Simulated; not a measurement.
# Fe3GaKNO2, PBE: a self-consistent calculation at fixed positions

Program: an electronic-structure code (development build), plane waves with its own PAW datasets. The cell is a stack of two films. It was generated, and needn't be a real material.

## Input

Lengths are in Å, energies in eV and positions fractional. Keys for the starting density, mixing and convergence are left out.

```yaml
crystal:
  lattice:
    - [3.417581, 0.003542, -0.007798]
    - [-0.441119, 5.794881, 0.006007]
    - [-0.014439, 0.005441, 6.326335]
  atoms:
    - { symbol: Fe, position: [0.824475, 0.880644, 0.102919] }
    - { symbol: Fe, position: [0.310879, 0.141643, 0.266398] }
    - { symbol: Fe, position: [0.790665, 0.371605, 0.091158] }
    - { symbol: Ga, position: [0.32062, 0.629292, 0.273076] }
    - { symbol: K, position: [0.090531, 0.193187, 0.674411] }
    - { symbol: "N", position: [0.126811, 0.704364, 0.657083] }
    - { symbol: O, position: [0.88425, 0.755381, 0.764388] }
    - { symbol: O, position: [0.36396, 0.775533, 0.569411] }
kpoints:
  mp_grid: { grid: [5, 3, 3], shift: [0.5, 0.5, 0.0] }
magnetization:
  spin_polarized: false
scf:
  occupations: { method: fermi_dirac, width: 0.1072 }
  lower_state_search: "off"
hamiltonian:
  pseudopotentials: { kind: paw }
  xc: pbe
basis:
  ecutwfc: 420
```

## Result

- Free energy: -20267.4780 eV per cell, -2533.4348 eV per atom (its zero depends on the PAW datasets)
- Energy extrapolated to zero smearing: -20267.2153 eV per cell
- Valence electrons: 87
- k-points at the start of the run: 23
- Spin: not polarised

Electrons near each atom are the smooth valence density's integral over a sphere (radii in Å: Fe 1.40, Ga 1.40, K 1.40, N 1.02, O 0.95). The spheres may overlap, only waves up to 11 Å⁻¹ are summed, and the values aren't ionic charges.

| Atom | Electrons |
|---|---|
| Fe 1 | 15.49 |
| Fe 2 | 15.52 |
| Fe 3 | 15.47 |
| Ga 4 | 12.18 |
| K 5 | 7.96 |
| N 6 | 7.54 |
| O 7 | 6.27 |
| O 8 | 6.56 |

Long-wave Fourier components of the smooth valence density, as its integral over the cell times exp(-iG·r), in electrons:

| h k l | d, Å | Re | Im |
|---|---|---|---|
| 0 0 1 | 6.326 | 10.5 | -24.9 |
| 0 1 0 | 5.795 | 4.15 | 4.60 |
| 0 1 1 | 4.277 | -8.23 | -4.75 |
| 0 1 -1 | 4.270 | 6.54 | -3.80 |
| 1 0 0 | 3.408 | 7.51 | -3.12 |
| 0 0 2 | 3.163 | -18.5 | -27.1 |
| 1 -1 0 | 3.039 | 3.66 | -2.36 |
| 1 0 -1 | 3.006 | 10.8 | 14.2 |
| 1 0 1 | 2.995 | 3.57 | 36.3 |
| 0 2 0 | 2.898 | -16.8 | -0.81 |
| 1 1 0 | 2.846 | 0.72 | -1.40 |
| 0 1 2 | 2.779 | -0.80 | -1.14 |
| 0 1 -2 | 2.775 | -3.56 | 2.99 |
| 1 -1 -1 | 2.744 | 4.74 | -3.81 |

This state isn't known to be the ground state.
